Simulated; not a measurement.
# Cu2Se2, a composed functional +U: a self-consistent calculation at fixed positions

Program: an electronic-structure code (development build), plane waves with its own PAW datasets. The cell is a known structure type with other elements put in, then strained and with its atoms displaced. It was generated, and needn't be a real material.

## Input

Lengths are in Å, energies in eV and positions fractional. Keys for the starting density, mixing and convergence are left out.

```yaml
crystal:
  lattice:
    - [2.904853, 0.003297, 0.034208]
    - [0.004276, 3.789346, -0.03141]
    - [0.075698, -0.053599, 6.273468]
  atoms:
    - { symbol: Cu, position: [0.042319, 0.516632, 0.452577] }
    - { symbol: Cu, position: [0.5232, 0.891171, 0.560801] }
    - { symbol: Se, position: [0.948336, 0.013968, 0.278336] }
    - { symbol: Se, position: [0.464271, 0.569497, 0.814794] }
kpoints:
  mp_grid: { grid: [6, 5, 3], shift: [0.5, 0.5, 0.5] }
magnetization:
  spin_polarized: false
scf:
  occupations: { method: gaussian, width: 0.1772 }
  lower_state_search: "off"
hamiltonian:
  pseudopotentials: { kind: paw }
  xc: { exchange: { slater: 0.89, rpbe: 0.11 }, correlation: pbe }
  hubbard:
    projectors: all-electron-ortho-atomic
    sites: [{ species: Cu, l: d, u_eff: 2.63 }]
basis:
  ecutwfc: 420
```

## Result

- Free energy: -23788.2833 eV per cell, -5947.0708 eV per atom (its zero depends on the PAW datasets)
- Energy extrapolated to zero smearing: -23788.2697 eV per cell
- Valence electrons: 70
- k-points at the start of the run: 45
- Spin: not polarised

Electrons near each atom are the smooth valence density's integral over a sphere (radii in Å: Cu 1.40, Se 1.40). The spheres may overlap, only waves up to 11 Å⁻¹ are summed, and the values aren't ionic charges.

| Atom | Electrons |
|---|---|
| Cu 1 | 19.43 |
| Cu 2 | 19.74 |
| Se 3 | 15.34 |
| Se 4 | 15.13 |

Eigenvalues of the Hubbard occupation matrices (for one spin):

- Cu 1 3d: 0.96 0.98 0.98 0.99 0.99
- Cu 2 3d: 0.94 0.97 0.98 0.99 0.99

Long-wave Fourier components of the smooth valence density, as the integral over the cell of the density times exp(-iG·r), in electrons:

| h k l | d, Å | Re | Im |
|---|---|---|---|
| 0 0 1 | 6.271 | -30.2 | 0.47 |
| 0 1 0 | 3.789 | -2.41 | 15.9 |
| 0 1 -1 | 3.268 | 5.93 | 3.50 |
| 0 1 1 | 3.219 | -10.9 | -20.0 |
| 0 0 2 | 3.136 | 4.97 | 10.0 |
| 1 0 0 | 2.904 | -0.58 | -0.64 |
| 1 0 1 | 2.660 | -2.20 | -27.0 |
| 1 0 -1 | 2.612 | -8.82 | 27.0 |
| 0 1 -2 | 2.436 | -8.76 | 22.2 |
| 0 1 2 | 2.396 | -3.84 | -11.8 |
| 1 1 0 | 2.308 | -5.18 | -1.71 |
| 1 -1 0 | 2.302 | -5.71 | 20.3 |
| 1 -1 1 | 2.182 | 16.1 | -9.75 |
| 1 1 1 | 2.172 | 29.4 | -0.52 |

This state isn't known to be the ground state.
